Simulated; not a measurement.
# Mn2K2P2, PBE: a self-consistent calculation at fixed positions

Program: an electronic-structure code (development build), plane waves with its own PAW datasets. The cell matches entry 9008331 of the Crystallography Open Database, at 1.048 times its volume per atom.

## Input

Lengths are in Å, energies in eV and positions fractional. Keys for the starting density, mixing and convergence are left out.

```yaml
crystal:
  lattice:
    - [4.342731, 0.0, 0.0]
    - [0.0, 4.342731, 0.0]
    - [0.0, 0.0, 7.789488]
  atoms:
    - { symbol: Mn, position: [0.0, 0.0, 0.0] }
    - { symbol: Mn, position: [0.5, 0.5, 0.0] }
    - { symbol: K, position: [0.5, 0.0, 0.644] }
    - { symbol: K, position: [0.0, 0.5, 0.356] }
    - { symbol: P, position: [0.5, 0.0, 0.188] }
    - { symbol: P, position: [0.0, 0.5, 0.812] }
kpoints:
  mp_grid: { grid: [4, 4, 3], shift: [0.5, 0.5, 0.0] }
magnetization:
  spin_polarized: false
scf:
  occupations: { method: fermi_dirac }
  lower_state_search: "off"
hamiltonian:
  pseudopotentials: { kind: paw }
  xc: pbe
basis:
  ecutwfc: 420
```

## Result

- Free energy: -12383.8173 eV per cell, -2063.9695 eV per atom (its zero depends on the PAW datasets)
- Energy extrapolated to zero smearing: -12383.6511 eV per cell
- Valence electrons: 58
- k-points at the start of the run: 6
- Spin: not polarised

Electrons near each atom are the smooth valence density's integral over a sphere (radii in Å: Mn 1.40, K 1.40, P 1.39). The spheres may overlap, only waves up to 11 Å⁻¹ are summed, and the values aren't ionic charges.

| Atom | Electrons |
|---|---|
| Mn 1 | 14.13 |
| Mn 2 | 14.13 |
| K 3 | 7.86 |
| K 4 | 7.86 |
| P 5 | 4.35 |
| P 6 | 4.35 |

Long-wave Fourier components of the smooth valence density, as its integral over the cell times exp(-iG·r), in electrons:

| h k l | d, Å | Re | Im |
|---|---|---|---|
| 0 0 1 | 7.790 | 21.7 | 0.00 |
| 0 0 2 | 3.895 | 16.6 | 0.00 |
| 0 1 1 | 3.793 | 0.00 | 4.47 |
| 0 1 -1 | 3.793 | 0.00 | -4.47 |
| 1 0 1 | 3.793 | 0.00 | -4.47 |
| 1 0 -1 | 3.793 | 0.00 | 4.47 |
| 1 1 0 | 3.071 | 6.92 | 0.00 |
| 1 -1 0 | 3.071 | 6.92 | 0.00 |
| 0 1 2 | 2.900 | 0.00 | -11.7 |
| 0 1 -2 | 2.900 | 0.00 | 11.7 |
| 1 0 2 | 2.900 | 0.00 | 11.7 |
| 1 0 -2 | 2.900 | 0.00 | -11.7 |
| 1 1 1 | 2.857 | 25.0 | 0.00 |
| 1 1 -1 | 2.857 | 25.0 | 0.00 |

This state isn't known to be the ground state.
